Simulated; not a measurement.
# S7P2Hg2, r2SCAN: a self-consistent calculation at fixed positions

Program: an electronic-structure code (development build), plane waves with its own PAW datasets. The cell is disordered. It was generated, and needn't be a real material.

## Input

Lengths are in Å, energies in eV and positions fractional. Keys for the starting density, mixing and convergence are left out.

```yaml
crystal:
  lattice:
    - [6.712942, 0.941459, 0.488592]
    - [0.007898, 6.835096, 0.628805]
    - [0.727388, 1.332076, 6.365395]
  atoms:
    - { symbol: S, position: [0.293274, 0.720217, 0.797674] }
    - { symbol: S, position: [0.84044, 0.296466, 0.749274] }
    - { symbol: S, position: [0.111952, 0.055147, 0.504897] }
    - { symbol: S, position: [0.121171, 0.958554, 0.103584] }
    - { symbol: P, position: [0.858483, 0.642682, 0.368116] }
    - { symbol: P, position: [0.900621, 0.700622, 0.760767] }
    - { symbol: Hg, position: [0.602482, 0.009492, 0.497025] }
    - { symbol: Hg, position: [0.542712, 0.71712, 0.113461] }
    - { symbol: S, position: [0.482966, 0.172217, 0.039721] }
    - { symbol: S, position: [0.424682, 0.415298, 0.579947] }
    - { symbol: S, position: [0.213887, 0.440654, 0.228033] }
kpoints:
  mp_grid: { grid: [3, 3, 3], shift: [0.0, 0.0, 0.0] }
magnetization:
  spin_polarized: false
scf:
  occupations: { method: fermi_dirac, width: 0.0798 }
  lower_state_search: "off"
hamiltonian:
  pseudopotentials: { kind: paw }
  xc: r2scan
basis:
  ecutwfc: 500
```

## Result

- Free energy: -35503.7307 eV per cell, -3227.6119 eV per atom (its zero depends on the PAW datasets)
- Energy extrapolated to zero smearing: -35503.6517 eV per cell
- Valence electrons: 92
- k-points at the start of the run: 14
- Spin: not polarised

Electrons near each atom are the smooth valence density's integral over a sphere (radii in Å: S 1.32, P 1.39, Hg 1.40). The spheres may overlap, only waves up to 11 Å⁻¹ are summed, and the values aren't ionic charges.

| Atom | Electrons |
|---|---|
| S 1 | 4.89 |
| S 2 | 4.82 |
| S 3 | 4.85 |
| S 4 | 4.85 |
| P 5 | 3.83 |
| P 6 | 3.80 |
| Hg 7 | 18.38 |
| Hg 8 | 18.39 |
| S 9 | 4.87 |
| S 10 | 4.85 |
| S 11 | 4.86 |

Long-wave Fourier components of the smooth valence density, as the integral over the cell of the density times exp(-iG·r), in electrons:

| h k l | d, Å | Re | Im |
|---|---|---|---|
| 1 0 0 | 6.620 | -25.4 | 5.83 |
| 0 1 0 | 6.538 | 11.1 | 14.1 |
| 0 0 1 | 6.162 | -5.06 | -7.80 |
| 0 1 1 | 5.248 | -5.25 | 13.1 |
| 1 0 1 | 4.964 | -3.55 | 1.09 |
| 1 1 0 | 4.879 | -8.88 | -2.47 |
| 1 1 1 | 4.644 | 3.76 | -10.8 |
| 1 -1 0 | 4.454 | -2.86 | 15.1 |
| 1 0 -1 | 4.162 | -0.21 | -16.4 |
| 0 1 -1 | 3.979 | -21.3 | 12.3 |
| 1 -1 -1 | 3.730 | 2.35 | 9.54 |
| 1 -1 1 | 3.501 | 17.3 | -8.70 |
| 1 1 -1 | 3.327 | 15.4 | -23.5 |
| 2 0 0 | 3.310 | 14.3 | -16.0 |

This state isn't known to be the ground state.
